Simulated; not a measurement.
# Pt4As12, a composed functional: a self-consistent calculation at fixed positions

Program: an electronic-structure code (development build), plane waves with its own PAW datasets. The cell is a known structure type with other elements put in, at an estimated volume, with no exact symmetry. It was generated, and needn't be a real material.

## Input

Lengths are in Å, energies in eV and positions fractional. Keys for the starting density, mixing and convergence are left out.

```yaml
crystal:
  lattice:
    - [-4.10062072, 4.30529208, 4.50655719]
    - [4.20112595, -3.91213083, 4.21390118]
    - [4.09469741, 3.90620854, -4.11339594]
  atoms:
    - { symbol: Pt, position: [0.504208, 0.507229, 0.506606] }
    - { symbol: Pt, position: [0.98787, 0.004139, 0.500528] }
    - { symbol: Pt, position: [0.512125, 0.01402, 0.99014] }
    - { symbol: Pt, position: [0.992495, 0.484171, 0.99154] }
    - { symbol: As, position: [0.492922, 0.149712, 0.369136] }
    - { symbol: As, position: [0.815876, 0.142535, 0.655358] }
    - { symbol: As, position: [0.504756, 0.843313, 0.64682] }
    - { symbol: As, position: [0.199276, 0.853045, 0.364708] }
    - { symbol: As, position: [0.3519, 0.483376, 0.125705] }
    - { symbol: As, position: [0.653007, 0.789699, 0.130735] }
    - { symbol: As, position: [0.646772, 0.502251, 0.855393] }
    - { symbol: As, position: [0.355019, 0.21556, 0.859523] }
    - { symbol: As, position: [0.142285, 0.345831, 0.492439] }
    - { symbol: As, position: [0.154083, 0.649912, 0.800466] }
    - { symbol: As, position: [0.861, 0.667793, 0.504053] }
    - { symbol: As, position: [0.854997, 0.328178, 0.199811] }
kpoints:
  mp_grid: { grid: [3, 3, 3], shift: [0.5, 0.0, 0.0] }
magnetization:
  spin_polarized: false
scf:
  occupations: { method: gaussian, width: 0.0142 }
  lower_state_search: "off"
hamiltonian:
  pseudopotentials: { kind: paw }
  xc: { exchange: r2scan, correlation: pbe }
basis:
  ecutwfc: 500
```

## Result

- Free energy: -108508.7435 eV per cell, -6781.7965 eV per atom (its zero depends on the PAW datasets)
- Energy extrapolated to zero smearing: -108508.7429 eV per cell
- Valence electrons: 252
- k-points at the start of the run: 14
- Spin: not polarised

Electrons near each atom are the smooth valence density's integral over a sphere (radii in Å: Pt 1.40, As 1.40). The spheres may overlap, only waves up to 11 Å⁻¹ are summed, and the values aren't ionic charges.

| Atom | Electrons |
|---|---|
| Pt 1 | 17.54 |
| Pt 2 | 17.65 |
| Pt 3 | 17.51 |
| Pt 4 | 17.37 |
| As 5 | 14.24 |
| As 6 | 14.57 |
| As 7 | 14.56 |
| As 8 | 14.25 |
| As 9 | 14.46 |
| As 10 | 14.42 |
| As 11 | 14.55 |
| As 12 | 14.60 |
| As 13 | 14.40 |
| As 14 | 14.24 |
| As 15 | 14.29 |
| As 16 | 14.41 |

Long-wave Fourier components of the smooth valence density, as its integral over the cell times exp(-iG·r), in electrons:

| h k l | d, Å | Re | Im |
|---|---|---|---|
| 1 0 0 | 6.255 | -16.4 | 2.64 |
| 0 1 0 | 6.072 | -17.1 | -3.76 |
| 1 0 -1 | 5.930 | -20.8 | 4.21 |
| 1 -1 0 | 5.835 | -11.7 | 5.54 |
| 0 0 1 | 5.817 | -16.5 | 5.61 |
| 0 1 -1 | 5.700 | -19.4 | -2.94 |
| 1 1 -1 | 4.345 | -35.1 | 0.91 |
| 1 -1 -1 | 4.147 | -31.6 | 1.90 |
| 1 -1 1 | 4.093 | -34.8 | 0.68 |
| 1 1 0 | 3.628 | -13.9 | 1.81 |
| 2 0 -1 | 3.570 | -19.3 | -4.44 |
| 1 0 1 | 3.497 | -18.3 | -0.60 |
| 0 1 1 | 3.480 | -22.5 | -5.63 |
| 2 -1 0 | 3.477 | -21.1 | 6.56 |

This state isn't known to be the ground state.
